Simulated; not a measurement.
# Cl12Y4, PBE: a self-consistent calculation at fixed positions

Program: an electronic-structure code (development build), plane waves with its own PAW datasets. The cell is a slab in vacuum. It was generated, and needn't be a real material.

## Input

Lengths are in Å, energies in eV and positions fractional. Keys for the starting density, mixing and convergence are left out.

```yaml
crystal:
  lattice:
    - [6.838883, 0.0, 0.0]
    - [-3.088569, -5.603997, 0.0]
    - [0.0, 0.0, 23.228166]
  atoms:
    - { symbol: Cl, position: [0.293968, 0.27504, 0.059101] }
    - { symbol: Cl, position: [0.642019, 0.531153, 0.313749] }
    - { symbol: Cl, position: [0.050728, 0.984467, 0.181978] }
    - { symbol: Cl, position: [0.405084, 0.254978, 0.434464] }
    - { symbol: "Y", position: [0.018048, 0.28546, 0.120943] }
    - { symbol: "Y", position: [0.356156, 0.54174, 0.369515] }
    - { symbol: "Y", position: [0.335853, 0.966249, 0.124414] }
    - { symbol: "Y", position: [0.684144, 0.204881, 0.372715] }
    - { symbol: Cl, position: [0.314135, 0.591807, 0.182418] }
    - { symbol: Cl, position: [0.685083, 0.875823, 0.432053] }
    - { symbol: Cl, position: [0.674288, 0.996939, 0.064986] }
    - { symbol: Cl, position: [0.054401, 0.290343, 0.312965] }
    - { symbol: Cl, position: [0.039519, 0.642896, 0.064519] }
    - { symbol: Cl, position: [0.393802, 0.93077, 0.317285] }
    - { symbol: Cl, position: [0.67296, 0.23407, 0.183307] }
    - { symbol: Cl, position: [0.018393, 0.498978, 0.429991] }
kpoints:
  mp_grid: { grid: [3, 3, 1], shift: [0.0, 0.0, 0.0] }
magnetization:
  spin_polarized: false
scf:
  occupations: { method: gaussian, width: 0.05 }
  lower_state_search: "off"
hamiltonian:
  pseudopotentials: { kind: paw }
  xc: pbe
basis:
  ecutwfc: 420
```

## Result

- Free energy: -28382.5567 eV per cell, -1773.9098 eV per atom (its zero depends on the PAW datasets)
- Energy extrapolated to zero smearing: -28382.5567 eV per cell
- Valence electrons: 128
- k-points at the start of the run: 5
- Spin: not polarised

Electrons near each atom are the smooth valence density's integral over a sphere (radii in Å: Cl 1.28, Y 1.40). The spheres may overlap, only waves up to 11 Å⁻¹ are summed, and the values aren't ionic charges.

| Atom | Electrons |
|---|---|
| Cl 1 | 6.32 |
| Cl 2 | 6.35 |
| Cl 3 | 6.35 |
| Cl 4 | 6.31 |
| Y 5 | 9.11 |
| Y 6 | 9.16 |
| Y 7 | 9.02 |
| Y 8 | 9.12 |
| Cl 9 | 6.29 |
| Cl 10 | 6.28 |
| Cl 11 | 6.30 |
| Cl 12 | 6.36 |
| Cl 13 | 6.30 |
| Cl 14 | 6.37 |
| Cl 15 | 6.30 |
| Cl 16 | 6.31 |

Long-wave Fourier components of the smooth valence density, as its integral over the cell times exp(-iG·r), in electrons:

| h k l | d, Å | Re | Im |
|---|---|---|---|
| 0 0 1 | 23.228 | 1.15 | -85.2 |
| 0 0 2 | 11.614 | -0.11 | 0.38 |
| 0 0 3 | 7.743 | 2.84 | -49.8 |
| 1 0 0 | 5.989 | -6.84 | -10.7 |
| 0 0 4 | 5.807 | -39.6 | -2.82 |
| 1 0 1 | 5.800 | 5.18 | -4.74 |
| 1 0 -1 | 5.800 | 20.7 | -15.6 |
| 1 -1 0 | 5.684 | -15.1 | 13.2 |
| 0 1 0 | 5.604 | -0.45 | -19.1 |
| 1 -1 1 | 5.521 | 6.82 | 7.82 |
| 1 -1 -1 | 5.521 | -11.3 | -13.4 |
| 0 1 1 | 5.448 | -0.81 | 0.47 |
| 0 1 -1 | 5.448 | 25.3 | -0.58 |
| 1 0 2 | 5.323 | -9.72 | -15.2 |

This state isn't known to be the ground state.
